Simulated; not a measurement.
# S6Zn3Co6, r2SCAN: a self-consistent calculation at fixed positions

Program: an electronic-structure code (development build), plane waves with its own PAW datasets. The cell is a slab in vacuum. It was generated, and needn't be a real material.

## Input

Lengths are in Å, energies in eV and positions fractional. Keys for the starting density, mixing and convergence are left out.

```yaml
crystal:
  lattice:
    - [6.610589, 0.0, 0.0]
    - [0.877306, -3.428586, 0.0]
    - [0.0, 0.0, 25.93099508]
  atoms:
    - { symbol: S, position: [0.31784, 0.337679, 0.33638839] }
    - { symbol: S, position: [0.502172, 0.26054, 0.46412258] }
    - { symbol: S, position: [0.641992, 0.243552, 0.59474132] }
    - { symbol: S, position: [0.769776, 0.596753, 0.37841643] }
    - { symbol: S, position: [0.915132, 0.601411, 0.50676826] }
    - { symbol: S, position: [0.098652, 0.496021, 0.63652049] }
    - { symbol: Zn, position: [0.149401, 0.909502, 0.42285264] }
    - { symbol: Zn, position: [0.307697, 0.85212, 0.55187387] }
    - { symbol: Zn, position: [0.428398, 0.864073, 0.67220695] }
    - { symbol: Co, position: [0.579528, 0.214532, 0.39349297] }
    - { symbol: Co, position: [0.770054, 0.170025, 0.52262344] }
    - { symbol: Co, position: [0.906905, 0.086362, 0.6473893] }
    - { symbol: Co, position: [0.516826, 0.77301, 0.32779305] }
    - { symbol: Co, position: [0.666522, 0.704907, 0.4555412] }
    - { symbol: Co, position: [0.839829, 0.604775, 0.58567371] }
kpoints:
  mp_grid: { grid: [3, 5, 1], shift: [0.5, 0.0, 0.0] }
magnetization:
  spin_polarized: false
scf:
  occupations: { method: methfessel_paxton, width: 0.0385 }
  lower_state_search: "off"
hamiltonian:
  pseudopotentials: { kind: paw }
  xc: r2scan
efield:
  axis: 3
  dipole_correction: true
basis:
  ecutwfc: 500
```

## Result

- Free energy: -46197.7436 eV per cell, -3079.8496 eV per atom (its zero depends on the PAW datasets)
- Energy extrapolated to zero smearing: -46197.7442 eV per cell
- Valence electrons: 174
- k-points at the start of the run: 8
- Spin: not polarised

Electrons near each atom are the smooth valence density's integral over a sphere (radii in Å: S 1.32, Zn 1.40, Co 1.39). The spheres may overlap, only waves up to 11 Å⁻¹ are summed, and the values aren't ionic charges.

| Atom | Electrons |
|---|---|
| S 1 | 5.47 |
| S 2 | 6.22 |
| S 3 | 5.88 |
| S 4 | 5.80 |
| S 5 | 6.11 |
| S 6 | 5.60 |
| Zn 7 | 10.86 |
| Zn 8 | 10.87 |
| Zn 9 | 10.83 |
| Co 10 | 17.90 |
| Co 11 | 17.93 |
| Co 12 | 17.04 |
| Co 13 | 17.06 |
| Co 14 | 17.97 |
| Co 15 | 17.75 |

Long-wave Fourier components of the smooth valence density, as its integral over the cell times exp(-iG·r), in electrons:

| h k l | d, Å | Re | Im |
|---|---|---|---|
| 0 0 1 | 25.931 | -134 | 0.84 |
| 0 0 2 | 12.966 | 47.0 | -1.83 |
| 0 0 3 | 8.644 | 22.1 | 1.72 |
| 0 0 4 | 6.483 | -35.2 | 0.48 |
| 1 0 0 | 6.404 | -22.2 | 40.6 |
| 1 0 1 | 6.217 | 8.97 | -6.61 |
| 1 0 -1 | 6.217 | 15.6 | -67.7 |
| 1 0 2 | 5.742 | 11.7 | -12.5 |
| 1 0 -2 | 5.742 | 0.52 | 66.5 |
| 0 0 5 | 5.186 | 9.34 | -2.81 |
| 1 0 3 | 5.146 | -18.1 | 11.1 |
| 1 0 -3 | 5.146 | -6.69 | -36.1 |
| 1 0 4 | 4.556 | 4.09 | 0.51 |
| 1 0 -4 | 4.556 | -1.99 | -1.55 |

This state isn't known to be the ground state.
